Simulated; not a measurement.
# RbZn4As3, r2SCAN: a self-consistent calculation at fixed positions

Program: an electronic-structure code (development build), plane waves with its own PAW datasets. The cell is disordered. It was generated, and needn't be a real material.

## Input

Lengths are in Å, energies in eV and positions fractional. Keys for the starting density, mixing and convergence are left out.

```yaml
crystal:
  lattice:
    - [5.392351, -0.288564, -0.496916]
    - [-1.625502, 5.059697, 0.043669]
    - [-0.00998, 0.481644, 7.449584]
  atoms:
    - { symbol: Rb, position: [0.060805, 0.049069, 0.423753] }
    - { symbol: Zn, position: [0.670484, 0.431161, 0.626919] }
    - { symbol: Zn, position: [0.82607, 0.877276, 0.838783] }
    - { symbol: Zn, position: [0.393186, 0.050584, 0.873052] }
    - { symbol: Zn, position: [0.107158, 0.352098, 0.005256] }
    - { symbol: As, position: [0.660669, 0.468301, 0.091946] }
    - { symbol: As, position: [0.26138, 0.596745, 0.680207] }
    - { symbol: As, position: [0.451382, 0.817979, 0.204989] }
kpoints:
  mp_grid: { grid: [4, 4, 3], shift: [0.5, 0.5, 0.0] }
magnetization:
  spin_polarized: false
scf:
  occupations: { method: gaussian, width: 0.016 }
  lower_state_search: "off"
hamiltonian:
  pseudopotentials: { kind: paw }
  xc: r2scan
basis:
  ecutwfc: 500
```

## Result

- Free energy: -31172.6369 eV per cell, -3896.5796 eV per atom (its zero depends on the PAW datasets)
- Energy extrapolated to zero smearing: -31172.6369 eV per cell
- Valence electrons: 102
- k-points at the start of the run: 24
- Spin: not polarised

Electrons near each atom are the smooth valence density's integral over a sphere (radii in Å: Rb 1.40, Zn 1.40, As 1.40). The spheres may overlap, only waves up to 11 Å⁻¹ are summed, and the values aren't ionic charges.

| Atom | Electrons |
|---|---|
| Rb 1 | 7.47 |
| Zn 2 | 10.94 |
| Zn 3 | 10.99 |
| Zn 4 | 11.05 |
| Zn 5 | 10.98 |
| As 6 | 13.80 |
| As 7 | 13.83 |
| As 8 | 13.77 |

Long-wave Fourier components of the smooth valence density, as its integral over the cell times exp(-iG·r), in electrons:

| h k l | d, Å | Re | Im |
|---|---|---|---|
| 0 0 1 | 7.425 | 19.9 | 13.2 |
| 1 0 0 | 5.054 | -14.1 | -2.89 |
| 0 1 0 | 4.964 | -9.85 | 5.84 |
| 1 -1 0 | 4.397 | 0.73 | 2.61 |
| 1 0 -1 | 4.335 | -7.79 | -3.15 |
| 0 1 1 | 4.202 | 2.73 | -7.21 |
| 0 1 -1 | 4.055 | 0.20 | -0.52 |
| 1 0 1 | 4.037 | -2.22 | 8.56 |
| 1 -1 -1 | 3.962 | -3.45 | -0.18 |
| 0 0 2 | 3.712 | -4.53 | -13.1 |
| 1 -1 1 | 3.627 | 3.47 | 3.34 |
| 1 0 -2 | 3.107 | 8.67 | -11.7 |
| 1 1 0 | 3.046 | 3.61 | -14.2 |
| 0 1 2 | 3.029 | -5.64 | 15.8 |

This state isn't known to be the ground state.
